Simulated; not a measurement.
# Gd2Pt2, PBE +U: a self-consistent calculation at fixed positions

Program: an electronic-structure code (development build), plane waves with its own PAW datasets. The cell is a known structure type with other elements put in, at an estimated volume. It was generated, and needn't be a real material.

## Input

Lengths are in Å, energies in eV and positions fractional. Keys for the starting density, mixing and convergence are left out.

```yaml
crystal:
  lattice:
    - [3.82596153, 0.0, 0.0]
    - [1.91298077, -5.57517878, 0.0]
    - [0.0, 0.0, -4.53680714]
  atoms:
    - { symbol: Gd, position: [0.138, 0.724, 0.75] }
    - { symbol: Gd, position: [0.862, 0.276, 0.25] }
    - { symbol: Pt, position: [0.4111, 0.1778, 0.75] }
    - { symbol: Pt, position: [0.5889, 0.8222, 0.25] }
kpoints:
  mp_grid: { grid: [5, 3, 4], shift: [0.5, 0.5, 0.0] }
magnetization:
  spin_polarized: true
scf:
  occupations: { method: fermi_dirac, width: 0.0123 }
hamiltonian:
  pseudopotentials: { kind: paw }
  xc: pbe
  hubbard:
    projectors: all-electron-ortho-atomic
    sites: [{ species: Gd, l: f, u_eff: 7.39 }]
basis:
  ecutwfc: 420
```

## Result

- Free energy: -43714.7766 eV per cell, -10928.6942 eV per atom (its zero depends on the PAW datasets)
- Energy extrapolated to zero smearing: -43714.7757 eV per cell
- Valence electrons: 72
- k-points at the start of the run: 24
- Spin: collinear
- Total spin moment of the cell: about 15.1 μB

Electrons near each atom are the smooth valence density's integral over a sphere (radii in Å: Gd 1.40, Pt 1.40). The spheres may overlap, only waves up to 11 Å⁻¹ are summed, and the values aren't ionic charges. The spin moments are the program's own, from other spheres that don't overlap.

| Atom | Electrons | Spin moment, μB |
|---|---|---|
| Gd 1 | 15.65 | 7.18 |
| Gd 2 | 15.65 | 7.18 |
| Pt 3 | 16.96 | -0.03 |
| Pt 4 | 16.96 | -0.03 |

Long-wave Fourier components of the smooth valence density, as the integral over the cell of the density times exp(-iG·r), in electrons:

| h k l | d, Å | Re | Im |
|---|---|---|---|
| 0 1 0 | 5.575 | 8.71 | 0.00 |
| 1 0 0 | 3.619 | -5.98 | 0.00 |
| 1 1 0 | 3.619 | -5.98 | 0.00 |
| 0 1 1 | 3.519 | -0.76 | 0.00 |
| 0 1 -1 | 3.519 | 0.76 | 0.00 |
| 1 0 1 | 2.829 | 25.9 | 0.00 |
| 1 0 -1 | 2.829 | -25.9 | 0.00 |
| 1 1 1 | 2.829 | -25.9 | 0.00 |
| 1 1 -1 | 2.829 | 25.9 | 0.00 |
| 0 2 0 | 2.788 | -30.9 | 0.00 |
| 1 -1 0 | 2.666 | -13.8 | 0.00 |
| 1 2 0 | 2.666 | -13.8 | 0.00 |
| 0 2 1 | 2.375 | 18.2 | 0.00 |
| 0 2 -1 | 2.375 | -18.2 | 0.00 |

This state isn't known to be the ground state.
